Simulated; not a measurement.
# SeRb2Cl6, r2SCAN: a self-consistent calculation at fixed positions

Program: an electronic-structure code (development build), plane waves with its own PAW datasets. The cell is disordered. It was generated, and needn't be a real material.

## Input

Lengths are in Å, energies in eV and positions fractional. Keys for the starting density, mixing and convergence are left out.

```yaml
crystal:
  lattice:
    - [6.231098, 0.54616, 0.55078]
    - [0.45269, 6.477722, 0.911435]
    - [-0.231431, -0.091136, 6.597438]
  atoms:
    - { symbol: Se, position: [0.329807, 0.889271, 0.225043] }
    - { symbol: Rb, position: [0.860663, 0.666504, 0.350179] }
    - { symbol: Rb, position: [0.420649, 0.266898, 0.537857] }
    - { symbol: Cl, position: [0.047709, 0.928919, 0.918827] }
    - { symbol: Cl, position: [0.950205, 0.128922, 0.464683] }
    - { symbol: Cl, position: [0.679011, 0.844308, 0.823389] }
    - { symbol: Cl, position: [0.010234, 0.488219, 0.868471] }
    - { symbol: Cl, position: [0.301359, 0.769935, 0.6351] }
    - { symbol: Cl, position: [0.556707, 0.507744, 0.00667] }
kpoints:
  mp_grid: { grid: [3, 3, 3], shift: [0.5, 0.5, 0.5] }
magnetization:
  spin_polarized: false
scf:
  occupations: { method: methfessel_paxton, width: 0.0109 }
  lower_state_search: "off"
hamiltonian:
  pseudopotentials: { kind: paw }
  xc: r2scan
basis:
  ecutwfc: 500
```

## Result

- Free energy: -18539.3622 eV per cell, -2059.9291 eV per atom (its zero depends on the PAW datasets)
- Energy extrapolated to zero smearing: -18539.3622 eV per cell
- Valence electrons: 76
- k-points at the start of the run: 14
- Spin: not polarised

Electrons near each atom are the smooth valence density's integral over a sphere (radii in Å: Se 1.40, Rb 1.40, Cl 1.28). The spheres may overlap, only waves up to 11 Å⁻¹ are summed, and the values aren't ionic charges.

| Atom | Electrons |
|---|---|
| Se 1 | 14.50 |
| Rb 2 | 7.45 |
| Rb 3 | 7.45 |
| Cl 4 | 6.01 |
| Cl 5 | 6.13 |
| Cl 6 | 6.03 |
| Cl 7 | 6.06 |
| Cl 8 | 6.05 |
| Cl 9 | 6.03 |

Long-wave Fourier components of the smooth valence density, as the integral over the cell of the density times exp(-iG·r), in electrons:

| h k l | d, Å | Re | Im |
|---|---|---|---|
| 0 0 1 | 6.549 | -0.88 | -2.67 |
| 0 1 0 | 6.422 | 8.27 | 17.1 |
| 1 0 0 | 6.188 | -1.08 | -8.90 |
| 0 1 1 | 4.877 | 1.21 | 1.65 |
| 1 1 0 | 4.867 | 3.03 | -11.8 |
| 1 0 1 | 4.571 | -5.84 | 6.20 |
| 1 0 -1 | 4.428 | 6.00 | -1.71 |
| 0 1 -1 | 4.340 | -8.06 | 14.7 |
| 1 1 1 | 4.136 | -10.8 | -6.86 |
| 1 -1 0 | 4.135 | -3.49 | -9.07 |
| 1 1 -1 | 3.711 | 13.8 | -2.65 |
| 1 -1 -1 | 3.583 | 9.60 | -6.80 |
| 1 -1 1 | 3.415 | -8.82 | 6.79 |
| 0 0 2 | 3.274 | -1.76 | 6.29 |

This state isn't known to be the ground state.
